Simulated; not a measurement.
# S4Li2Ce2, PBEsol: a self-consistent calculation at fixed positions

Program: an electronic-structure code (development build), plane waves with its own PAW datasets. The cell is a known structure type with other elements put in, then strained and with its atoms displaced. It was generated, and needn't be a real material.

## Input

Lengths are in Å, energies in eV and positions fractional. Keys for the starting density, mixing and convergence are left out.

```yaml
crystal:
  lattice:
    - [1.814236, 3.086828, -0.016284]
    - [-1.757837, 3.054267, -0.008403]
    - [-0.03052, -0.055197, 13.714372]
  atoms:
    - { symbol: S, position: [0.336331, 0.31929, 0.124498] }
    - { symbol: S, position: [0.632931, 0.677319, 0.62349] }
    - { symbol: S, position: [0.310446, 0.352666, 0.369991] }
    - { symbol: S, position: [0.659806, 0.671081, 0.874733] }
    - { symbol: Li, position: [0.018507, 0.986729, 0.99282] }
    - { symbol: Li, position: [0.991693, 0.01484, 0.490571] }
    - { symbol: Ce, position: [0.988124, 0.995189, 0.255576] }
    - { symbol: Ce, position: [0.982463, 0.981984, 0.749889] }
kpoints:
  mp_grid: { grid: [6, 6, 2], shift: [0.0, 0.0, 0.5] }
magnetization:
  spin_polarized: false
scf:
  occupations: { method: gaussian, width: 0.0443 }
  lower_state_search: "off"
hamiltonian:
  pseudopotentials: { kind: paw }
  xc: pbesol
basis:
  ecutwfc: 420
```

## Result

- Free energy: -16926.8208 eV per cell, -2115.8526 eV per atom (its zero depends on the PAW datasets)
- Energy extrapolated to zero smearing: -16926.8115 eV per cell
- Valence electrons: 54
- k-points at the start of the run: 36
- Spin: not polarised

Electrons near each atom are the smooth valence density's integral over a sphere (radii in Å: S 1.32, Li 1.40, Ce 1.40). The spheres may overlap, only waves up to 11 Å⁻¹ are summed, and the values aren't ionic charges.

| Atom | Electrons |
|---|---|
| S 1 | 5.40 |
| S 2 | 5.44 |
| S 3 | 5.57 |
| S 4 | 5.48 |
| Li 5 | 2.64 |
| Li 6 | 2.63 |
| Ce 7 | 9.64 |
| Ce 8 | 9.59 |

Long-wave Fourier components of the smooth valence density, as its integral over the cell times exp(-iG·r), in electrons:

| h k l | d, Å | Re | Im |
|---|---|---|---|
| 0 0 1 | 13.714 | -0.29 | -0.18 |
| 0 0 2 | 6.857 | -14.5 | 1.16 |
| 0 0 3 | 4.571 | 1.04 | 0.22 |
| 0 0 4 | 3.429 | 1.90 | -0.59 |
| 1 0 0 | 3.112 | 7.47 | 0.20 |
| 1 1 0 | 3.070 | 7.70 | 1.10 |
| 0 1 0 | 3.063 | 7.78 | 0.88 |
| 1 0 -1 | 3.040 | 6.49 | 0.59 |
| 1 0 1 | 3.030 | -6.88 | -0.68 |
| 1 1 -1 | 3.001 | -6.56 | -0.20 |
| 1 1 1 | 2.991 | 5.56 | 0.44 |
| 0 1 -1 | 2.990 | 7.04 | -0.19 |
| 0 1 1 | 2.989 | -6.87 | 0.20 |
| 1 0 -2 | 2.842 | -4.58 | -2.07 |

This state isn't known to be the ground state.
